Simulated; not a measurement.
# PtRb2Cl6, a composed functional: a self-consistent calculation at fixed positions

Program: an electronic-structure code (development build), plane waves with its own PAW datasets. The cell is strained, with displaced atoms. It was generated, and needn't be a real material.

## Input

Lengths are in Å, energies in eV and positions fractional. Keys for the starting density, mixing and convergence are left out.

```yaml
crystal:
  lattice:
    - [-0.176, 4.966089, 5.217157]
    - [4.81714, -0.047078, 5.088235]
    - [4.821115, 4.841141, -0.051052]
  atoms:
    - { symbol: Pt, position: [0.992227, 0.971702, 0.022041] }
    - { symbol: Rb, position: [0.278868, 0.209412, 0.238436] }
    - { symbol: Rb, position: [0.731143, 0.780919, 0.738946] }
    - { symbol: Cl, position: [0.781005, 0.217323, 0.261225] }
    - { symbol: Cl, position: [0.228843, 0.759178, 0.277331] }
    - { symbol: Cl, position: [0.226405, 0.759701, 0.764236] }
    - { symbol: Cl, position: [0.723863, 0.253659, 0.811532] }
    - { symbol: Cl, position: [0.27571, 0.195784, 0.763276] }
    - { symbol: Cl, position: [0.783339, 0.764372, 0.232746] }
kpoints:
  mp_grid: { grid: [3, 3, 3], shift: [0.0, 0.0, 0.5] }
magnetization:
  spin_polarized: false
scf:
  occupations: { method: fermi_dirac }
  lower_state_search: "off"
hamiltonian:
  pseudopotentials: { kind: paw }
  xc: { exchange: b88, correlation: none }
basis:
  ecutwfc: 420
```

## Result

- Free energy: -25294.3035 eV per cell, -2810.4782 eV per atom (its zero depends on the PAW datasets)
- Energy extrapolated to zero smearing: -25294.3033 eV per cell
- Valence electrons: 78
- k-points at the start of the run: 14
- Spin: not polarised

Electrons near each atom are the smooth valence density's integral over a sphere (radii in Å: Pt 1.40, Rb 1.40, Cl 1.28). The spheres may overlap, only waves up to 11 Å⁻¹ are summed, and the values aren't ionic charges.

| Atom | Electrons |
|---|---|
| Pt 1 | 17.06 |
| Rb 2 | 7.45 |
| Rb 3 | 7.45 |
| Cl 4 | 6.21 |
| Cl 5 | 6.18 |
| Cl 6 | 6.24 |
| Cl 7 | 6.19 |
| Cl 8 | 6.16 |
| Cl 9 | 6.37 |

Long-wave Fourier components of the smooth valence density, as its integral over the cell times exp(-iG·r), in electrons:

| h k l | d, Å | Re | Im |
|---|---|---|---|
| 1 0 0 | 5.939 | 15.4 | 0.61 |
| 0 1 0 | 5.744 | 22.3 | 3.11 |
| 0 0 1 | 5.740 | 17.6 | -2.39 |
| 1 1 1 | 5.664 | 16.3 | 0.93 |
| 1 1 0 | 5.175 | 12.6 | 5.75 |
| 1 0 1 | 4.925 | 12.3 | -3.36 |
| 0 1 1 | 4.903 | 12.1 | -2.50 |
| 1 0 -1 | 3.624 | 12.8 | 6.05 |
| 2 1 1 | 3.594 | 13.6 | 3.82 |
| 0 1 -1 | 3.542 | 13.2 | 1.75 |
| 1 -1 0 | 3.536 | 12.7 | -5.54 |
| 1 2 1 | 3.498 | 12.9 | 1.45 |
| 1 1 2 | 3.416 | 14.0 | 4.93 |
| 2 1 0 | 3.146 | 10.7 | 3.48 |

This state isn't known to be the ground state.
